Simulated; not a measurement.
# P2Cu2Th, B3LYP: a self-consistent calculation at fixed positions

Program: an electronic-structure code (development build), plane waves with its own PAW datasets. The cell is strained, with displaced atoms. It was generated, and needn't be a real material.

## Input

Lengths are in Å, energies in eV and positions fractional. Keys for the starting density, mixing and convergence are left out.

```yaml
crystal:
  lattice:
    - [2.072048, 3.418041, -0.014385]
    - [-2.051984, 3.406456, -0.071196]
    - [0.091239, -0.079354, 6.341702]
  atoms:
    - { symbol: P, position: [0.34845, 0.382849, 0.258575] }
    - { symbol: P, position: [0.610532, 0.687962, 0.730893] }
    - { symbol: Cu, position: [0.266199, 0.27085, 0.637046] }
    - { symbol: Cu, position: [0.735723, 0.688458, 0.387098] }
    - { symbol: Th, position: [0.020213, 0.007037, 0.979212] }
kpoints:
  mp_grid: { grid: [3, 3, 2], shift: [0, 0, 0] }
magnetization:
  spin_polarized: false
scf:
  occupations: { method: fermi_dirac }
hamiltonian:
  pseudopotentials: { kind: paw }
  xc: b3lyp
basis:
  ecutwfc: 420
```

## Result

The hybrid ran on the mesh above. Its free energy and density were then corrected to a 5×5×3 mesh, by adding the change that a BLYP run showed between the two meshes.

- Free energy: -28034.5249 eV per cell, -5606.9050 eV per atom (its zero depends on the PAW datasets)
- Valence electrons: 60
- k-points at the start of the run: 10
- Spin: not polarised

Electrons near each atom are the smooth valence density's integral over a sphere (radii in Å: P 1.39, Cu 1.40, Th 1.40). The spheres may overlap, only waves up to 11 Å⁻¹ are summed, and the values aren't ionic charges.

| Atom | Electrons |
|---|---|
| P 1 | 4.80 |
| P 2 | 5.13 |
| Cu 3 | 18.86 |
| Cu 4 | 18.77 |
| Th 5 | 8.60 |

Long-wave Fourier components of the smooth valence density, as its integral over the cell times exp(-iG·r), in electrons:

| h k l | d, Å | Re | Im |
|---|---|---|---|
| 0 0 1 | 6.338 | -16.8 | 3.02 |
| 1 0 0 | 3.538 | -1.33 | -1.13 |
| 0 1 0 | 3.519 | -5.62 | -0.58 |
| 1 1 0 | 3.411 | -24.9 | -4.28 |
| 0 0 2 | 3.169 | -0.02 | 0.88 |
| 0 1 -1 | 3.126 | -7.24 | -4.66 |
| 1 0 1 | 3.104 | 24.2 | -2.37 |
| 1 0 -1 | 3.075 | -12.0 | -2.05 |
| 1 1 -1 | 3.036 | 26.1 | 4.57 |
| 0 1 1 | 3.029 | 26.3 | 2.24 |
| 1 1 1 | 2.973 | 19.5 | 0.20 |
| 0 1 -2 | 2.400 | 27.2 | 5.99 |
| 1 0 2 | 2.374 | -21.9 | 4.66 |
| 1 1 -2 | 2.352 | -6.17 | -3.32 |

This state isn't known to be the ground state.
